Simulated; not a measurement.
# Mn, a composed functional: a self-consistent calculation at fixed positions

Program: an electronic-structure code (development build), plane waves with its own PAW datasets. The system is an isolated atom, molecule or cluster in a periodic box.

## Input

Lengths are in Å, energies in eV and positions fractional. Keys for the starting density, mixing and convergence are left out.

```yaml
crystal:
  lattice:
    - [7.325003, 0.0, 0.0]
    - [0.0, 7.325003, 0.0]
    - [0.0, 0.0, 7.325003]
  atoms:
    - { symbol: Mn, position: [0.5, 0.5, 0.5], spin: 5.0 }
kpoints:
  mp_grid: { grid: [1, 1, 1], shift: [0.0, 0.0, 0.0] }
magnetization:
  spin_polarized: true
scf:
  occupations: { method: fermi_dirac }
hamiltonian:
  pseudopotentials: { kind: paw }
  xc: { exchange: r2scan, correlation: pbesol }
basis:
  ecutwfc: 500
```

## Result

- Free energy: -3904.7042 eV per cell, -3904.7042 eV per atom (its zero depends on the PAW datasets)
- Energy extrapolated to zero smearing: -3904.7041 eV per cell
- Valence electrons: 15
- k-points at the start of the run: 1
- Spin: collinear
- Total spin moment of the cell: about 5.0 μB

Electrons near each atom are the smooth valence density's integral over a sphere (radii in Å: Mn 1.40). The spheres may overlap, only waves up to 11 Å⁻¹ are summed, and the values aren't ionic charges. The spin moments are the program's own, from other spheres that don't overlap.

| Atom | Electrons | Spin moment, μB |
|---|---|---|
| Mn 1 | 13.49 | 5.04 |

Long-wave Fourier components of the smooth valence density, as its integral over the cell times exp(-iG·r), in electrons:

| h k l | d, Å | Re | Im |
|---|---|---|---|
| 0 0 1 | 7.325 | -13.7 | 0.00 |
| 0 1 0 | 7.325 | -13.7 | 0.00 |
| 1 0 0 | 7.325 | -13.7 | 0.00 |
| 0 1 1 | 5.180 | 12.8 | 0.00 |
| 0 1 -1 | 5.180 | 12.8 | 0.00 |
| 1 0 1 | 5.180 | 12.8 | 0.00 |
| 1 0 -1 | 5.180 | 12.8 | 0.00 |
| 1 1 0 | 5.180 | 12.8 | 0.00 |
| 1 -1 0 | 5.180 | 12.8 | 0.00 |
| 1 1 1 | 4.229 | -12.0 | 0.00 |
| 1 1 -1 | 4.229 | -12.0 | 0.00 |
| 1 -1 1 | 4.229 | -12.0 | 0.00 |
| 1 -1 -1 | 4.229 | -12.0 | 0.00 |
| 0 0 2 | 3.663 | 11.3 | 0.00 |

This state isn't known to be the ground state.
